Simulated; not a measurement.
# Ta2Ga6, r2SCAN: a self-consistent calculation at fixed positions

Program: an electronic-structure code (development build), plane waves with its own PAW datasets. The cell is disordered. It was generated, and needn't be a real material.

## Input

Lengths are in Å, energies in eV and positions fractional. Keys for the starting density, mixing and convergence are left out.

```yaml
crystal:
  lattice:
    - [5.077312, 0.452801, 0.339073]
    - [-1.06567, 5.248416, -0.040105]
    - [-1.162595, -0.253611, 5.012216]
  atoms:
    - { symbol: Ta, position: [0.429737, 0.526693, 0.116552] }
    - { symbol: Ta, position: [0.89835, 0.239417, 0.083255] }
    - { symbol: Ga, position: [0.810942, 0.510861, 0.546388] }
    - { symbol: Ga, position: [0.449897, 0.737662, 0.647912] }
    - { symbol: Ga, position: [0.497176, 0.014063, 0.291148] }
    - { symbol: Ga, position: [0.9624, 0.097938, 0.596017] }
    - { symbol: Ga, position: [0.445871, 0.19431, 0.711453] }
    - { symbol: Ga, position: [0.05817, 0.794189, 0.284449] }
kpoints:
  mp_grid: { grid: [4, 4, 4], shift: [0.0, 0.0, 0.5] }
magnetization:
  spin_polarized: false
scf:
  occupations: { method: fermi_dirac }
  lower_state_search: "off"
hamiltonian:
  pseudopotentials: { kind: paw }
  xc: r2scan
basis:
  ecutwfc: 500
```

## Result

- Free energy: -42627.1295 eV per cell, -5328.3912 eV per atom (its zero depends on the PAW datasets)
- Energy extrapolated to zero smearing: -42627.0665 eV per cell
- Valence electrons: 104
- k-points at the start of the run: 32
- Spin: not polarised

Electrons near each atom are the smooth valence density's integral over a sphere (radii in Å: Ta 1.40, Ga 1.40). The spheres may overlap, only waves up to 11 Å⁻¹ are summed, and the values aren't ionic charges.

| Atom | Electrons |
|---|---|
| Ta 1 | 11.12 |
| Ta 2 | 11.14 |
| Ga 3 | 12.33 |
| Ga 4 | 12.38 |
| Ga 5 | 12.48 |
| Ga 6 | 12.41 |
| Ga 7 | 12.37 |
| Ga 8 | 12.41 |

Long-wave Fourier components of the smooth valence density, as its integral over the cell times exp(-iG·r), in electrons:

| h k l | d, Å | Re | Im |
|---|---|---|---|
| 0 1 0 | 5.320 | 5.96 | -3.73 |
| 0 0 1 | 5.080 | -18.5 | -4.05 |
| 1 0 0 | 5.006 | -7.82 | 3.24 |
| 1 0 -1 | 3.905 | -1.11 | 2.30 |
| 1 -1 0 | 3.874 | -7.71 | -1.75 |
| 0 1 -1 | 3.729 | -15.9 | -4.72 |
| 0 1 1 | 3.621 | 3.53 | -10.2 |
| 1 1 0 | 3.454 | 10.7 | -9.15 |
| 1 0 1 | 3.302 | -4.53 | -13.3 |
| 1 -1 -1 | 3.253 | 6.72 | 1.20 |
| 1 1 -1 | 3.052 | -4.93 | 11.5 |
| 1 -1 1 | 2.933 | -1.82 | 17.4 |
| 1 1 1 | 2.693 | 14.8 | 7.46 |
| 0 2 0 | 2.660 | -2.84 | -15.4 |

This state isn't known to be the ground state.
